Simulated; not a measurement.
# Se4HgIn2, r2SCAN: a self-consistent calculation at fixed positions

Program: an electronic-structure code (development build), plane waves with its own PAW datasets. The cell is strained, with displaced atoms. It was generated, and needn't be a real material.

## Input

Lengths are in Å, energies in eV and positions fractional. Keys for the starting density, mixing and convergence are left out.

```yaml
crystal:
  lattice:
    - [0.061475, 6.009636, 0.04884]
    - [5.476781, 0.061475, 0.113161]
    - [2.653297, 2.985564, -5.781549]
  atoms:
    - { symbol: Se, position: [0.358918, 0.40104, 0.734371] }
    - { symbol: Se, position: [0.609512, 0.088098, 0.282983] }
    - { symbol: Se, position: [0.925177, 0.88065, 0.72752] }
    - { symbol: Se, position: [0.13628, 0.634687, 0.291196] }
    - { symbol: Hg, position: [0.001569, 0.990451, 0.024056] }
    - { symbol: In, position: [0.758556, 0.257649, 0.48143] }
    - { symbol: In, position: [0.503996, 0.482923, 0.013558] }
kpoints:
  mp_grid: { grid: [4, 4, 3], shift: [0.0, 0.5, 0.0] }
magnetization:
  spin_polarized: false
scf:
  occupations: { method: fermi_dirac }
  lower_state_search: "off"
hamiltonian:
  pseudopotentials: { kind: paw }
  xc: r2scan
basis:
  ecutwfc: 500
```

## Result

- Free energy: -46967.3597 eV per cell, -6709.6228 eV per atom (its zero depends on the PAW datasets)
- Energy extrapolated to zero smearing: -46967.3596 eV per cell
- Valence electrons: 110
- k-points at the start of the run: 24
- Spin: not polarised

Electrons near each atom are the smooth valence density's integral over a sphere (radii in Å: Se 1.40, Hg 1.40, In 1.40). The spheres may overlap, only waves up to 11 Å⁻¹ are summed, and the values aren't ionic charges.

| Atom | Electrons |
|---|---|
| Se 1 | 15.06 |
| Se 2 | 15.25 |
| Se 3 | 15.02 |
| Se 4 | 15.09 |
| Hg 5 | 18.75 |
| In 6 | 11.56 |
| In 7 | 11.40 |

Long-wave Fourier components of the smooth valence density, as the integral over the cell of the density times exp(-iG·r), in electrons:

| h k l | d, Å | Re | Im |
|---|---|---|---|
| 0 0 1 | 5.858 | 7.19 | -4.13 |
| 1 0 0 | 5.381 | 9.01 | 4.39 |
| 1 0 1 | 5.312 | 8.88 | -5.72 |
| 0 1 0 | 5.037 | 7.34 | -5.89 |
| 0 1 1 | 4.884 | 6.68 | 2.97 |
| 1 1 1 | 4.089 | 14.3 | -2.80 |
| 1 -1 0 | 4.004 | 14.1 | -0.56 |
| 1 1 0 | 3.419 | 32.9 | 46.3 |
| 1 -1 1 | 3.335 | 33.8 | 40.8 |
| 1 0 -1 | 3.299 | 0.56 | -9.94 |
| 1 1 2 | 3.290 | 21.9 | -46.7 |
| 1 -1 -1 | 3.277 | 30.3 | -44.8 |
| 1 0 2 | 3.251 | 3.32 | 8.51 |
| 0 1 -1 | 3.241 | 4.85 | 10.8 |

This state isn't known to be the ground state.
